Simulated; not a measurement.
# NCOH3, r2SCAN: a self-consistent calculation at fixed positions

Program: an electronic-structure code (development build), plane waves with its own PAW datasets. The system is an isolated atom, molecule or cluster in a periodic box.

## Input

Lengths are in Å, energies in eV and positions fractional. Keys for the starting density, mixing and convergence are left out.

```yaml
crystal:
  lattice:
    - [12.172142, 0.0, 0.0]
    - [0.0, 14.604844, 0.0]
    - [0.0, 0.0, 12.59296]
  atoms:
    - { symbol: "N", position: [0.458030701, 0.554833281, 0.565366094] }
    - { symbol: C, position: [0.511225917, 0.509755455, 0.504277223] }
    - { symbol: O, position: [0.525161355, 0.416302082, 0.53954188] }
    - { symbol: H, position: [0.449660186, 0.625238888, 0.54618589] }
    - { symbol: H, position: [0.550339814, 0.530674753, 0.434633906] }
    - { symbol: H, position: [0.492817344, 0.374761112, 0.481236539] }
kpoints:
  mp_grid: { grid: [1, 1, 1], shift: [0.0, 0.0, 0.0] }
magnetization:
  spin_polarized: false
scf:
  occupations: { method: fixed }
  lower_state_search: "off"
hamiltonian:
  pseudopotentials: { kind: paw }
  xc: r2scan
basis:
  ecutwfc: 500
```

## Result

- Free energy: -1251.3825 eV per cell, -208.5638 eV per atom (its zero depends on the PAW datasets)
- Valence electrons: 18
- k-points at the start of the run: 1
- Spin: not polarised

Electrons near each atom are the smooth valence density's integral over a sphere (radii in Å: N 1.02, C 1.06, O 0.95, H 0.66). The spheres may overlap, only waves up to 11 Å⁻¹ are summed, and the values aren't ionic charges.

| Atom | Electrons |
|---|---|
| N 1 | 5.52 |
| C 2 | 5.16 |
| O 3 | 5.88 |
| H 4 | 0.88 |
| H 5 | 0.94 |
| H 6 | 0.90 |

Long-wave Fourier components of the smooth valence density, as its integral over the cell times exp(-iG·r), in electrons:

| h k l | d, Å | Re | Im |
|---|---|---|---|
| 0 1 0 | 14.605 | -16.0 | -0.94 |
| 0 0 1 | 12.593 | -16.8 | 3.55 |
| 1 0 0 | 12.172 | -17.1 | -0.13 |
| 0 1 1 | 9.537 | 14.9 | -2.11 |
| 0 1 -1 | 9.537 | 15.0 | 4.14 |
| 1 1 0 | 9.350 | 16.3 | 1.10 |
| 1 -1 0 | 9.350 | 14.2 | -0.86 |
| 1 0 1 | 8.752 | 16.5 | -3.33 |
| 1 0 -1 | 8.752 | 15.5 | 3.40 |
| 1 1 1 | 7.507 | -15.6 | 2.24 |
| 1 1 -1 | 7.507 | -14.8 | -4.39 |
| 1 -1 1 | 7.507 | -13.8 | 3.61 |
| 1 -1 -1 | 7.507 | -12.8 | -1.59 |
| 0 2 0 | 7.302 | 11.0 | 1.25 |

This state isn't known to be the ground state.
